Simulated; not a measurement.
# La3Mg3Bi3, r2SCAN0: a self-consistent calculation at fixed positions

Program: an electronic-structure code (development build), plane waves with its own PAW datasets. The cell is a known structure type with other elements put in, at an estimated volume. It was generated, and needn't be a real material.

## Input

Lengths are in Å, energies in eV and positions fractional. Keys for the starting density, mixing and convergence are left out.

```yaml
crystal:
  lattice:
    - [8.367816, 0.0, 0.0]
    - [-4.183908, 7.246742, 0.0]
    - [0.0, 0.0, 4.565834]
  atoms:
    - { symbol: La, position: [0.58449, 0.0, 0.0] }
    - { symbol: La, position: [0.41551, 0.41551, 0.0] }
    - { symbol: La, position: [0.0, 0.58449, 0.0] }
    - { symbol: Mg, position: [0.239, 0.0, 0.5] }
    - { symbol: Mg, position: [0.761, 0.761, 0.5] }
    - { symbol: Mg, position: [0.0, 0.239, 0.5] }
    - { symbol: Bi, position: [0.3333, 0.6667, 0.5] }
    - { symbol: Bi, position: [0.6667, 0.3333, 0.5] }
    - { symbol: Bi, position: [0.0, 0.0, 0.0] }
kpoints:
  mp_grid: { grid: [2, 2, 2], shift: [0, 0, 0] }
magnetization:
  spin_polarized: false
scf:
  occupations: { method: cold, width: 0.0478 }
hamiltonian:
  pseudopotentials: { kind: paw }
  xc: r2scan0
basis:
  ecutwfc: 500
```

## Result

The hybrid ran on the mesh above. Its free energy and density were then corrected to a 3×3×4 mesh, by adding the change that an r2SCAN run showed between the two meshes.

- Free energy: -61804.2998 eV per cell, -6867.1444 eV per atom (its zero depends on the PAW datasets)
- Valence electrons: 108
- k-points at the start of the run: 6
- Spin: not polarised

Electrons near each atom are the smooth valence density's integral over a sphere (radii in Å: La 1.40, Mg 1.40, Bi 1.40). The spheres may overlap, only waves up to 11 Å⁻¹ are summed, and the values aren't ionic charges.

| Atom | Electrons |
|---|---|
| La 1 | 8.11 |
| La 2 | 8.11 |
| La 3 | 8.11 |
| Mg 4 | 8.79 |
| Mg 5 | 8.79 |
| Mg 6 | 8.79 |
| Bi 7 | 13.00 |
| Bi 8 | 13.00 |
| Bi 9 | 12.96 |

Long-wave Fourier components of the smooth valence density, as its integral over the cell times exp(-iG·r), in electrons:

| h k l | d, Å | Re | Im |
|---|---|---|---|
| 0 1 0 | 7.247 | 3.98 | 0.00 |
| 1 0 0 | 7.247 | 3.98 | 0.00 |
| 1 -1 0 | 7.247 | 3.96 | 0.00 |
| 0 0 1 | 4.566 | -16.1 | 0.00 |
| 1 1 0 | 4.184 | 17.2 | -3.25 |
| 1 -2 0 | 4.184 | 17.2 | -3.25 |
| 2 -1 0 | 4.184 | 17.2 | 3.25 |
| 0 1 1 | 3.863 | 7.01 | 0.00 |
| 0 1 -1 | 3.863 | 7.01 | 0.00 |
| 1 0 1 | 3.863 | 7.01 | 0.00 |
| 1 0 -1 | 3.863 | 7.01 | 0.00 |
| 1 -1 1 | 3.863 | 7.02 | 0.00 |
| 1 -1 -1 | 3.863 | 7.02 | 0.00 |
| 0 2 0 | 3.623 | 2.67 | 0.00 |

This state isn't known to be the ground state.
